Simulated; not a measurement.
# Ag2F8Au2, r2SCAN: a self-consistent calculation at fixed positions

Program: an electronic-structure code (development build), plane waves with its own PAW datasets. The cell matches entry 4331391 of the Crystallography Open Database, at 1.007 times its volume per atom.

## Input

Lengths are in Å, energies in eV and positions fractional. Keys for the starting density, mixing and convergence are left out.

```yaml
crystal:
  lattice:
    - [0.0, 5.804501, 0.0]
    - [5.804501, 0.0, 0.0]
    - [2.902251, 2.902251, -5.420934]
  atoms:
    - { symbol: Ag, position: [0.25, 0.25, 0.5] }
    - { symbol: Ag, position: [0.75, 0.75, 0.5] }
    - { symbol: F, position: [0.5478, 0.0478, 0.2392] }
    - { symbol: F, position: [0.0478, 0.213, 0.2392] }
    - { symbol: F, position: [0.213, 0.713, 0.2392] }
    - { symbol: F, position: [0.713, 0.5478, 0.2392] }
    - { symbol: F, position: [0.9522, 0.787, 0.7608] }
    - { symbol: F, position: [0.4522, 0.9522, 0.7608] }
    - { symbol: F, position: [0.287, 0.4522, 0.7608] }
    - { symbol: F, position: [0.787, 0.287, 0.7608] }
    - { symbol: Au, position: [0.5, 0.0, 0.0] }
    - { symbol: Au, position: [0.0, 0.5, 0.0] }
kpoints:
  mp_grid: { grid: [4, 4, 4], shift: [0.0, 0.0, 0.5] }
magnetization:
  spin_polarized: false
scf:
  occupations: { method: fermi_dirac, width: 0.1051 }
  lower_state_search: "off"
hamiltonian:
  pseudopotentials: { kind: paw }
  xc: r2scan
basis:
  ecutwfc: 500
```

## Result

- Free energy: -48004.8257 eV per cell, -4000.4021 eV per atom (its zero depends on the PAW datasets)
- Energy extrapolated to zero smearing: -48004.8257 eV per cell
- Valence electrons: 132
- k-points at the start of the run: 11
- Spin: not polarised

Electrons near each atom are the smooth valence density's integral over a sphere (radii in Å: Ag 1.40, F 0.96, Au 1.40). The spheres may overlap, only waves up to 11 Å⁻¹ are summed, and the values aren't ionic charges.

| Atom | Electrons |
|---|---|
| Ag 1 | 17.71 |
| Ag 2 | 17.71 |
| F 3 | 6.74 |
| F 4 | 6.74 |
| F 5 | 6.74 |
| F 6 | 6.74 |
| F 7 | 6.74 |
| F 8 | 6.74 |
| F 9 | 6.74 |
| F 10 | 6.74 |
| Au 11 | 18.50 |
| Au 12 | 18.50 |

Long-wave Fourier components of the smooth valence density, as its integral over the cell times exp(-iG·r), in electrons:

| h k l | d, Å | Re | Im |
|---|---|---|---|
| 0 0 1 | 5.421 | 2.39 | 0.00 |
| 1 1 1 | 4.104 | -10.4 | 0.00 |
| 1 -1 0 | 4.104 | -10.4 | 0.00 |
| 1 1 0 | 3.272 | -52.3 | 0.00 |
| 1 1 2 | 3.272 | -52.3 | 0.00 |
| 1 -1 1 | 3.272 | -52.3 | 0.00 |
| 1 -1 -1 | 3.272 | -52.3 | 0.00 |
| 0 2 1 | 2.902 | 25.4 | 0.00 |
| 2 0 1 | 2.902 | 25.4 | 0.00 |
| 0 0 2 | 2.711 | 3.95 | 0.00 |
| 0 2 0 | 2.559 | -4.21 | 0.00 |
| 0 2 2 | 2.559 | -4.21 | 0.00 |
| 2 0 0 | 2.559 | -4.21 | 0.00 |
| 2 0 2 | 2.559 | -4.21 | 0.00 |

This state isn't known to be the ground state.
